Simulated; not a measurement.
# NCSBr2H, a composed functional: a self-consistent calculation at fixed positions

Program: an electronic-structure code (development build), plane waves with its own PAW datasets. The system is an isolated atom, molecule or cluster in a periodic box.

## Input

Lengths are in Å, energies in eV and positions fractional. Keys for the starting density, mixing and convergence are left out.

```yaml
crystal:
  lattice:
    - [10.038654, 0.0, 0.0]
    - [0.0, 9.689604, 0.0]
    - [0.0, 0.0, 11.714573]
  atoms:
    - { symbol: "N", position: [0.63443976, 0.510959848, 0.568842148] }
    - { symbol: C, position: [0.554965261, 0.43286202, 0.619866082] }
    - { symbol: S, position: [0.601510651, 0.622613483, 0.44699738] }
    - { symbol: Br, position: [0.364264537, 0.419036636, 0.578772532] }
    - { symbol: H, position: [0.596335136, 0.377386517, 0.687848133] }
    - { symbol: Br, position: [0.635735463, 0.464059764, 0.312151867] }
kpoints:
  mp_grid: { grid: [1, 1, 1], shift: [0.0, 0.0, 0.0] }
magnetization:
  spin_polarized: false
scf:
  occupations: { method: fixed }
  lower_state_search: "off"
hamiltonian:
  pseudopotentials: { kind: paw }
  xc: { exchange: b88, correlation: lyp }
basis:
  ecutwfc: 420
```

## Result

- Free energy: -7147.7748 eV per cell, -1191.2958 eV per atom (its zero depends on the PAW datasets)
- Valence electrons: 30
- k-points at the start of the run: 1
- Spin: not polarised

Electrons near each atom are the smooth valence density's integral over a sphere (radii in Å: N 1.02, C 1.06, S 1.32, Br 1.40, H 0.66). The spheres may overlap, only waves up to 11 Å⁻¹ are summed, and the values aren't ionic charges.

| Atom | Electrons |
|---|---|
| N 1 | 5.25 |
| C 2 | 4.64 |
| S 3 | 5.33 |
| Br 4 | 6.09 |
| H 5 | 0.91 |
| Br 6 | 6.02 |

Long-wave Fourier components of the smooth valence density, as its integral over the cell times exp(-iG·r), in electrons:

| h k l | d, Å | Re | Im |
|---|---|---|---|
| 0 0 1 | 11.715 | -21.3 | 0.68 |
| 1 0 0 | 10.039 | -20.3 | 8.62 |
| 0 1 0 | 9.690 | -24.7 | -2.52 |
| 1 0 1 | 7.623 | 19.2 | -6.04 |
| 1 0 -1 | 7.623 | 9.89 | -3.83 |
| 0 1 1 | 7.466 | 20.1 | 0.11 |
| 0 1 -1 | 7.466 | 14.6 | 1.36 |
| 1 1 0 | 6.972 | 13.9 | -5.93 |
| 1 -1 0 | 6.972 | 19.4 | -9.14 |
| 1 1 1 | 5.991 | -14.7 | 4.21 |
| 1 1 -1 | 5.991 | -2.85 | 3.57 |
| 1 -1 1 | 5.991 | -16.3 | 6.30 |
| 1 -1 -1 | 5.991 | -13.3 | 2.94 |
| 0 0 2 | 5.857 | 5.40 | -5.17 |

This state isn't known to be the ground state.
